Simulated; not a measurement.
# Sn5Ca6Sr, PBE: a self-consistent calculation at fixed positions

Program: an electronic-structure code (development build), plane waves with its own PAW datasets. The system is an isolated atom, molecule or cluster in a periodic box.

## Input

Lengths are in Å, energies in eV and positions fractional. Keys for the starting density, mixing and convergence are left out.

```yaml
crystal:
  lattice:
    - [17.34759, 0.0, 0.0]
    - [0.0, 17.34759, 0.0]
    - [0.0, 0.0, 17.34759]
  atoms:
    - { symbol: Sn, position: [0.381711077, 0.5, 0.335151099] }
    - { symbol: Ca, position: [0.682452299, 0.5, 0.35744786] }
    - { symbol: Sn, position: [0.393421877, 0.349013382, 0.618104929] }
    - { symbol: Sn, position: [0.639447092, 0.349013382, 0.459877147] }
    - { symbol: Ca, position: [0.338705869, 0.349013382, 0.437580385] }
    - { symbol: Ca, position: [0.436427085, 0.5, 0.720534215] }
    - { symbol: Ca, position: [0.584731084, 0.349013382, 0.640401691] }
    - { symbol: Sr, position: [0.5, 0.5, 0.5] }
    - { symbol: Sn, position: [0.393421877, 0.650986618, 0.618104929] }
    - { symbol: Sn, position: [0.639447092, 0.650986618, 0.459877147] }
    - { symbol: Ca, position: [0.338705869, 0.650986618, 0.437580385] }
    - { symbol: Ca, position: [0.584731084, 0.650986618, 0.640401691] }
kpoints:
  mp_grid: { grid: [1, 1, 1], shift: [0.0, 0.0, 0.0] }
magnetization:
  spin_polarized: false
scf:
  occupations: { method: fermi_dirac, width: 0.0282 }
  lower_state_search: "off"
hamiltonian:
  pseudopotentials: { kind: paw }
  xc: pbe
basis:
  ecutwfc: 420
```

## Result

- Free energy: -44557.2282 eV per cell, -3713.1023 eV per atom (its zero depends on the PAW datasets)
- Energy extrapolated to zero smearing: -44557.1672 eV per cell
- Valence electrons: 140
- k-points at the start of the run: 1
- Spin: not polarised

Electrons near each atom are the smooth valence density's integral over a sphere (radii in Å: Sn 1.40, Ca 1.40, Sr 1.40). The spheres may overlap, only waves up to 11 Å⁻¹ are summed, and the values aren't ionic charges.

| Atom | Electrons |
|---|---|
| Sn 1 | 12.12 |
| Ca 2 | 8.31 |
| Sn 3 | 12.13 |
| Sn 4 | 12.09 |
| Ca 5 | 8.31 |
| Ca 6 | 8.32 |
| Ca 7 | 8.32 |
| Sr 8 | 7.98 |
| Sn 9 | 12.13 |
| Sn 10 | 12.09 |
| Ca 11 | 8.31 |
| Ca 12 | 8.32 |

Long-wave Fourier components of the smooth valence density, as its integral over the cell times exp(-iG·r), in electrons:

| h k l | d, Å | Re | Im |
|---|---|---|---|
| 0 0 1 | 17.348 | -102 | 9.48 |
| 0 1 0 | 17.348 | -97.6 | 0.00 |
| 1 0 0 | 17.348 | -99.2 | -6.93 |
| 0 1 1 | 12.267 | 68.2 | -1.26 |
| 0 1 -1 | 12.267 | 68.2 | 1.26 |
| 1 0 1 | 12.267 | 76.5 | -14.9 |
| 1 0 -1 | 12.267 | 65.0 | 16.3 |
| 1 1 0 | 12.267 | 69.8 | 5.89 |
| 1 -1 0 | 12.267 | 69.8 | 5.89 |
| 1 1 1 | 10.016 | -51.8 | 6.98 |
| 1 1 -1 | 10.016 | -44.1 | -8.07 |
| 1 -1 1 | 10.016 | -51.8 | 6.98 |
| 1 -1 -1 | 10.016 | -44.1 | -8.07 |
| 0 0 2 | 8.674 | 26.9 | -2.01 |

This state isn't known to be the ground state.
